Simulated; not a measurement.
# S4BeMo2, PBE: a self-consistent calculation at fixed positions

Program: an electronic-structure code (development build), plane waves with its own PAW datasets. The cell is a known structure type with other elements put in, then strained and with its atoms displaced. It was generated, and needn't be a real material.

## Input

Lengths are in Å, energies in eV and positions fractional. Keys for the starting density, mixing and convergence are left out.

```yaml
crystal:
  lattice:
    - [0.024943, 3.21345, -0.037573]
    - [5.649974, 0.045855, -0.036964]
    - [-2.494967, 1.653744, -5.836557]
  atoms:
    - { symbol: S, position: [0.37479, 0.977025, 0.27348] }
    - { symbol: S, position: [0.613849, 0.029315, 0.741736] }
    - { symbol: Be, position: [0.003474, 0.996454, 0.985077] }
    - { symbol: S, position: [0.872279, 0.448914, 0.209326] }
    - { symbol: S, position: [0.12344, 0.563469, 0.785983] }
    - { symbol: Mo, position: [0.237854, 0.693551, 0.482695] }
    - { symbol: Mo, position: [0.71674, 0.314717, 0.511175] }
kpoints:
  mp_grid: { grid: [6, 4, 3], shift: [0.0, 0.0, 0.5] }
magnetization:
  spin_polarized: false
scf:
  occupations: { method: fermi_dirac }
  lower_state_search: "off"
hamiltonian:
  pseudopotentials: { kind: paw }
  xc: pbe
basis:
  ecutwfc: 420
```

## Result

- Free energy: -13617.2097 eV per cell, -1945.3157 eV per atom (its zero depends on the PAW datasets)
- Energy extrapolated to zero smearing: -13617.1739 eV per cell
- Valence electrons: 54
- k-points at the start of the run: 38
- Spin: not polarised

Electrons near each atom are the smooth valence density's integral over a sphere (radii in Å: S 1.32, Be 1.31, Mo 1.40). The spheres may overlap, only waves up to 11 Å⁻¹ are summed, and the values aren't ionic charges.

| Atom | Electrons |
|---|---|
| S 1 | 5.54 |
| S 2 | 5.53 |
| Be 3 | 1.83 |
| S 4 | 5.65 |
| S 5 | 5.69 |
| Mo 6 | 13.06 |
| Mo 7 | 13.04 |

Long-wave Fourier components of the smooth valence density, as its integral over the cell times exp(-iG·r), in electrons:

| h k l | d, Å | Re | Im |
|---|---|---|---|
| 0 0 1 | 5.833 | -20.7 | -0.24 |
| 0 1 0 | 5.202 | -6.70 | 0.40 |
| 0 1 -1 | 4.961 | 6.29 | -0.51 |
| 0 1 1 | 3.296 | 5.34 | 0.08 |
| 1 0 1 | 3.116 | 1.53 | 0.17 |
| 0 1 -2 | 3.114 | -2.53 | -0.68 |
| 1 0 0 | 3.079 | -0.75 | -0.27 |
| 0 0 2 | 2.916 | 5.80 | 1.05 |
| 0 2 -1 | 2.820 | 7.41 | -0.62 |
| 1 1 0 | 2.809 | 9.23 | 1.59 |
| 1 -1 1 | 2.774 | 8.47 | 2.30 |
| 0 2 0 | 2.601 | -2.35 | 0.12 |
| 1 1 1 | 2.582 | -18.2 | -1.47 |
| 1 -1 0 | 2.515 | -17.2 | -2.27 |

This state isn't known to be the ground state.
